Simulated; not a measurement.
# In4Sb4Mn2, r2SCAN: a self-consistent calculation at fixed positions

Program: an electronic-structure code (development build), plane waves with its own PAW datasets. The cell is a known structure type with other elements put in, at an estimated volume. It was generated, and needn't be a real material.

## Input

Lengths are in Å, energies in eV and positions fractional. Keys for the starting density, mixing and convergence are left out.

```yaml
crystal:
  lattice:
    - [0.0, 0.0, 6.50290156]
    - [6.60269135, -3.35993078, 3.25145028]
    - [6.60269135, 3.35993078, -3.25145028]
  atoms:
    - { symbol: In, position: [0.29777, 0.06494, 0.66048] }
    - { symbol: In, position: [0.70223, 0.93506, 0.33952] }
    - { symbol: In, position: [0.20223, 0.66048, 0.06494] }
    - { symbol: In, position: [0.79777, 0.33952, 0.93506] }
    - { symbol: Sb, position: [0.29336, 0.81765, 0.40437] }
    - { symbol: Sb, position: [0.70664, 0.18235, 0.59563] }
    - { symbol: Sb, position: [0.20664, 0.40437, 0.81765] }
    - { symbol: Sb, position: [0.79336, 0.59563, 0.18235] }
    - { symbol: Mn, position: [0.25, 0.5, 0.5] }
    - { symbol: Mn, position: [0.75, 0.5, 0.5] }
kpoints:
  mp_grid: { grid: [4, 3, 3], shift: [0.5, 0.5, 0.5] }
magnetization:
  spin_polarized: false
scf:
  occupations: { method: fermi_dirac }
  lower_state_search: "off"
hamiltonian:
  pseudopotentials: { kind: paw }
  xc: r2scan
basis:
  ecutwfc: 500
```

## Result

- Free energy: -56248.5921 eV per cell, -5624.8592 eV per atom (its zero depends on the PAW datasets)
- Energy extrapolated to zero smearing: -56248.4397 eV per cell
- Valence electrons: 142
- k-points at the start of the run: 12
- Spin: not polarised

Electrons near each atom are the smooth valence density's integral over a sphere (radii in Å: In 1.40, Sb 1.40, Mn 1.40). The spheres may overlap, only waves up to 11 Å⁻¹ are summed, and the values aren't ionic charges.

| Atom | Electrons |
|---|---|
| In 1 | 11.27 |
| In 2 | 11.27 |
| In 3 | 11.27 |
| In 4 | 11.27 |
| Sb 5 | 13.10 |
| Sb 6 | 13.10 |
| Sb 7 | 13.10 |
| Sb 8 | 13.10 |
| Mn 9 | 14.52 |
| Mn 10 | 14.52 |

Long-wave Fourier components of the smooth valence density, as its integral over the cell times exp(-iG·r), in electrons:

| h k l | d, Å | Re | Im |
|---|---|---|---|
| 0 1 1 | 6.603 | 29.8 | 0.00 |
| 0 0 1 | 5.989 | -29.2 | 0.00 |
| 0 1 0 | 5.989 | -29.2 | 0.00 |
| 1 1 1 | 3.814 | -6.02 | 0.00 |
| 1 -1 -1 | 3.814 | 6.02 | 0.00 |
| 1 0 -2 | 3.814 | -6.01 | 0.00 |
| 1 2 0 | 3.814 | 6.01 | 0.00 |
| 0 2 1 | 3.682 | -26.6 | 0.00 |
| 0 1 2 | 3.682 | -26.6 | 0.00 |
| 0 1 -1 | 3.360 | -38.0 | 0.00 |
| 0 2 2 | 3.301 | -44.8 | 0.00 |
| 2 1 -1 | 3.252 | 48.1 | 0.00 |
| 0 0 2 | 2.994 | 19.3 | 0.00 |
| 0 2 0 | 2.994 | 19.3 | 0.00 |

This state isn't known to be the ground state.
